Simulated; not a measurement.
# La4Be10, r2SCAN: a self-consistent calculation at fixed positions

Program: an electronic-structure code (development build), plane waves with its own PAW datasets. The cell is a known structure type with other elements put in, at an estimated volume. It was generated, and needn't be a real material.

## Input

Lengths are in Å, energies in eV and positions fractional. Keys for the starting density, mixing and convergence are left out.

```yaml
crystal:
  lattice:
    - [6.215257, 0.0, 0.0]
    - [0.0, 3.176071, 0.0]
    - [-0.036702, 0.0, 10.515199]
  atoms:
    - { symbol: La, position: [0.42084, 0.25, 0.65836] }
    - { symbol: La, position: [0.57916, 0.75, 0.34164] }
    - { symbol: La, position: [0.91707, 0.25, 0.15865] }
    - { symbol: La, position: [0.08293, 0.75, 0.84135] }
    - { symbol: Be, position: [0.69529, 0.25, 0.49188] }
    - { symbol: Be, position: [0.30471, 0.75, 0.50812] }
    - { symbol: Be, position: [0.04689, 0.25, 0.67838] }
    - { symbol: Be, position: [0.95311, 0.75, 0.32162] }
    - { symbol: Be, position: [0.3566, 0.25, 0.87902] }
    - { symbol: Be, position: [0.6434, 0.75, 0.12098] }
    - { symbol: Be, position: [0.84783, 0.25, 0.92992] }
    - { symbol: Be, position: [0.15217, 0.75, 0.07008] }
    - { symbol: Be, position: [0.33452, 0.25, 0.27313] }
    - { symbol: Be, position: [0.66548, 0.75, 0.72687] }
kpoints:
  mp_grid: { grid: [3, 6, 2], shift: [0.0, 0.0, 0.5] }
magnetization:
  spin_polarized: false
scf:
  occupations: { method: gaussian, width: 0.0214 }
  lower_state_search: "off"
hamiltonian:
  pseudopotentials: { kind: paw }
  xc: r2scan
basis:
  ecutwfc: 500
```

## Result

- Free energy: -25959.2406 eV per cell, -1854.2315 eV per atom (its zero depends on the PAW datasets)
- Energy extrapolated to zero smearing: -25959.2402 eV per cell
- Valence electrons: 64
- k-points at the start of the run: 12
- Spin: not polarised

Electrons near each atom are the smooth valence density's integral over a sphere (radii in Å: La 1.40, Be 1.31). The spheres may overlap, only waves up to 11 Å⁻¹ are summed, and the values aren't ionic charges.

| Atom | Electrons |
|---|---|
| La 1 | 9.13 |
| La 2 | 9.13 |
| La 3 | 9.11 |
| La 4 | 9.11 |
| Be 5 | 2.06 |
| Be 6 | 2.06 |
| Be 7 | 2.16 |
| Be 8 | 2.16 |
| Be 9 | 2.09 |
| Be 10 | 2.09 |
| Be 11 | 2.09 |
| Be 12 | 2.09 |
| Be 13 | 1.98 |
| Be 14 | 1.98 |

Long-wave Fourier components of the smooth valence density, as its integral over the cell times exp(-iG·r), in electrons:

| h k l | d, Å | Re | Im |
|---|---|---|---|
| 0 0 1 | 10.515 | 0.14 | 0.00 |
| 1 0 0 | 6.215 | 0.02 | 0.00 |
| 1 0 -1 | 5.359 | 3.27 | 0.00 |
| 1 0 1 | 5.342 | 27.2 | 0.00 |
| 0 0 2 | 5.258 | -12.3 | 0.00 |
| 1 0 -2 | 4.021 | -0.64 | 0.00 |
| 1 0 2 | 4.007 | 0.24 | 0.00 |
| 0 0 3 | 3.505 | -0.07 | 0.00 |
| 2 0 0 | 3.108 | 8.05 | 0.00 |
| 1 0 -3 | 3.058 | -14.4 | 0.00 |
| 1 0 3 | 3.049 | -10.6 | 0.00 |
| 0 1 1 | 3.040 | 1.23 | 0.00 |
| 0 1 -1 | 3.040 | -1.23 | 0.00 |
| 2 0 -1 | 2.983 | -0.89 | 0.00 |

This state isn't known to be the ground state.
